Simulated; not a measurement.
# BiCu2Br4, r2SCAN with spin-orbit coupling: a self-consistent calculation at fixed positions

Program: an electronic-structure code (development build), plane waves with its own PAW datasets. The cell is a known structure type with other elements put in, then strained and with its atoms displaced. It was generated, and needn't be a real material.

## Input

Lengths are in Å, energies in eV and positions fractional. Keys for the starting density, mixing and convergence are left out.

```yaml
crystal:
  lattice:
    - [5.752371, -0.000679, -0.002505]
    - [-0.000679, 5.752535, 0.001364]
    - [-0.002528, 0.001377, 5.800213]
  atoms:
    - { symbol: Bi, position: [0.034216, 0.030528, 0.966727] }
    - { symbol: Cu, position: [0.978765, 0.522169, 0.537608], spin: 1, spin_axis: [-0.00044, 0.00024, 1.0] }
    - { symbol: Cu, position: [0.488688, 0.964306, 0.515372], spin: 1, spin_axis: [-0.00044, 0.00024, 1.0] }
    - { symbol: Br, position: [0.267792, 0.251937, 0.280914] }
    - { symbol: Br, position: [0.25712, 0.759469, 0.696143] }
    - { symbol: Br, position: [0.753587, 0.746996, 0.293425] }
    - { symbol: Br, position: [0.740934, 0.265881, 0.707075] }
kpoints:
  mp_grid: { grid: [3, 3, 3], shift: [0.5, 0.5, 0.5] }
magnetization:
  noncollinear: true
  spin_orbit: true
scf:
  occupations: { method: fermi_dirac, width: 0.0682 }
hamiltonian:
  pseudopotentials: { kind: paw_fr }
  xc: r2scan
basis:
  ecutwfc: 500
```

## Result

- Free energy: -36794.6658 eV per cell, -5256.3808 eV per atom (its zero depends on the PAW datasets)
- Energy extrapolated to zero smearing: -36794.6435 eV per cell
- Valence electrons: 81
- k-points at the start of the run: 27
- Spin: spinor wavefunctions
- Total spin moment of the cell: about (0.0, 0.0, 0.1) μB

Electrons near each atom are the smooth valence density's integral over a sphere (radii in Å: Bi 1.40, Cu 1.40, Br 1.40). The spheres may overlap, only waves up to 11 Å⁻¹ are summed, and the values aren't ionic charges. The spin moments are the program's own, under a smooth weight round each atom that overlaps its neighbours', so an atom can show some of a neighbour's spin and they needn't add up to the total.

| Atom | Electrons | Spin moment (x, y, z), μB |
|---|---|---|
| Bi 1 | 12.92 | 0.00, 0.00, 0.03 |
| Cu 2 | 18.78 | 0.00, 0.00, 0.00 |
| Cu 3 | 18.92 | 0.00, 0.00, 0.00 |
| Br 4 | 6.20 | 0.00, 0.00, 0.00 |
| Br 5 | 6.56 | 0.00, 0.00, 0.00 |
| Br 6 | 6.22 | 0.00, 0.00, 0.01 |
| Br 7 | 6.29 | 0.00, 0.00, 0.00 |

Long-wave Fourier components of the smooth valence density, as its integral over the cell times exp(-iG·r), in electrons:

| h k l | d, Å | Re | Im |
|---|---|---|---|
| 0 0 1 | 5.800 | -28.3 | 8.04 |
| 0 1 0 | 5.753 | 11.2 | 4.00 |
| 1 0 0 | 5.752 | 10.7 | -1.45 |
| 1 0 -1 | 4.086 | 10.4 | -7.40 |
| 0 1 1 | 4.085 | 9.27 | -8.54 |
| 0 1 -1 | 4.083 | 10.1 | -8.13 |
| 1 0 1 | 4.083 | 10.3 | 1.11 |
| 1 -1 0 | 4.068 | -21.2 | -3.49 |
| 1 1 0 | 4.067 | -22.4 | -8.77 |
| 1 -1 -1 | 3.332 | 37.4 | 17.9 |
| 1 1 -1 | 3.330 | 34.6 | -8.64 |
| 1 1 1 | 3.330 | 38.7 | 10.8 |
| 1 -1 1 | 3.329 | 39.1 | -14.4 |
| 0 0 2 | 2.900 | 24.7 | -6.83 |

This state isn't known to be the ground state.
